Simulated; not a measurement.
# CdCrF6, LDA with spin-orbit coupling: a self-consistent calculation at fixed positions

Program: an electronic-structure code (development build), plane waves with its own PAW datasets. The cell matches entry 1525283 of the Crystallography Open Database, at 1.037 times its volume per atom.

## Input

Lengths are in Å, energies in eV and positions fractional. Keys for the starting density, mixing and convergence are left out.

```yaml
crystal:
  lattice:
    - [2.60105798, 1.50172133, 4.74836797]
    - [-2.60105798, 1.50172133, 4.74836797]
    - [0.0, -3.00344266, 4.74836797]
  atoms:
    - { symbol: Cd, position: [0.5, 0.5, 0.5] }
    - { symbol: Cr, position: [0.0, 0.0, 0.0], spin: 3, spin_axis: [-0.32299, -0.79982, 0.50592] }
    - { symbol: F, position: [0.22, 0.63, 0.925] }
    - { symbol: F, position: [0.925, 0.22, 0.63] }
    - { symbol: F, position: [0.63, 0.925, 0.22] }
    - { symbol: F, position: [0.78, 0.37, 0.075] }
    - { symbol: F, position: [0.075, 0.78, 0.37] }
    - { symbol: F, position: [0.37, 0.075, 0.78] }
kpoints:
  mp_grid: { grid: [4, 4, 4], shift: [0.5, 0.5, 0.5] }
magnetization:
  noncollinear: true
  spin_orbit: true
scf:
  occupations: { method: fermi_dirac }
hamiltonian:
  pseudopotentials: { kind: paw_fr }
  xc: lda
basis:
  ecutwfc: 420
```

## Result

- Free energy: -16207.6381 eV per cell, -2025.9548 eV per atom (its zero depends on the PAW datasets)
- Energy extrapolated to zero smearing: -16207.5504 eV per cell
- Valence electrons: 76
- k-points at the start of the run: 32
- Spin: spinor wavefunctions
- Total spin moment of the cell: about (-0.7, -1.6, 1.0) μB

Electrons near each atom are the smooth valence density's integral over a sphere (radii in Å: Cd 1.40, Cr 1.40, F 0.96). The spheres may overlap, only waves up to 11 Å⁻¹ are summed, and the values aren't ionic charges. The spin moments are the program's own, under a smooth weight round each atom that overlaps its neighbours', so an atom can show some of a neighbour's spin and they needn't add up to the total.

| Atom | Electrons | Spin moment (x, y, z), μB |
|---|---|---|
| Cd 1 | 18.53 | 0.00, 0.00, 0.00 |
| Cr 2 | 14.66 | -0.57, -1.41, 0.89 |
| F 3 | 6.66 | -0.04, -0.10, 0.07 |
| F 4 | 6.66 | -0.04, -0.10, 0.06 |
| F 5 | 6.66 | -0.04, -0.10, 0.06 |
| F 6 | 6.66 | -0.04, -0.10, 0.07 |
| F 7 | 6.66 | -0.04, -0.10, 0.06 |
| F 8 | 6.66 | -0.04, -0.10, 0.06 |

Long-wave Fourier components of the smooth valence density, as its integral over the cell times exp(-iG·r), in electrons:

| h k l | d, Å | Re | Im |
|---|---|---|---|
| 1 1 1 | 4.748 | 0.78 | 0.00 |
| 0 1 0 | 4.295 | -0.17 | 0.00 |
| 1 0 0 | 4.295 | -0.17 | 0.00 |
| 0 0 1 | 4.295 | -0.17 | 0.00 |
| 0 1 1 | 3.807 | 28.6 | 0.00 |
| 1 0 1 | 3.807 | 28.6 | 0.00 |
| 1 1 0 | 3.807 | 28.6 | 0.00 |
| 1 2 1 | 2.794 | 20.0 | 0.00 |
| 2 1 1 | 2.794 | 20.0 | 0.00 |
| 1 1 2 | 2.794 | 20.0 | 0.00 |
| 1 -1 0 | 2.601 | 6.46 | 0.00 |
| 0 1 -1 | 2.601 | 6.46 | 0.00 |
| 1 0 -1 | 2.601 | 6.46 | 0.00 |
| 1 2 2 | 2.408 | -6.56 | 0.00 |

This state isn't known to be the ground state.
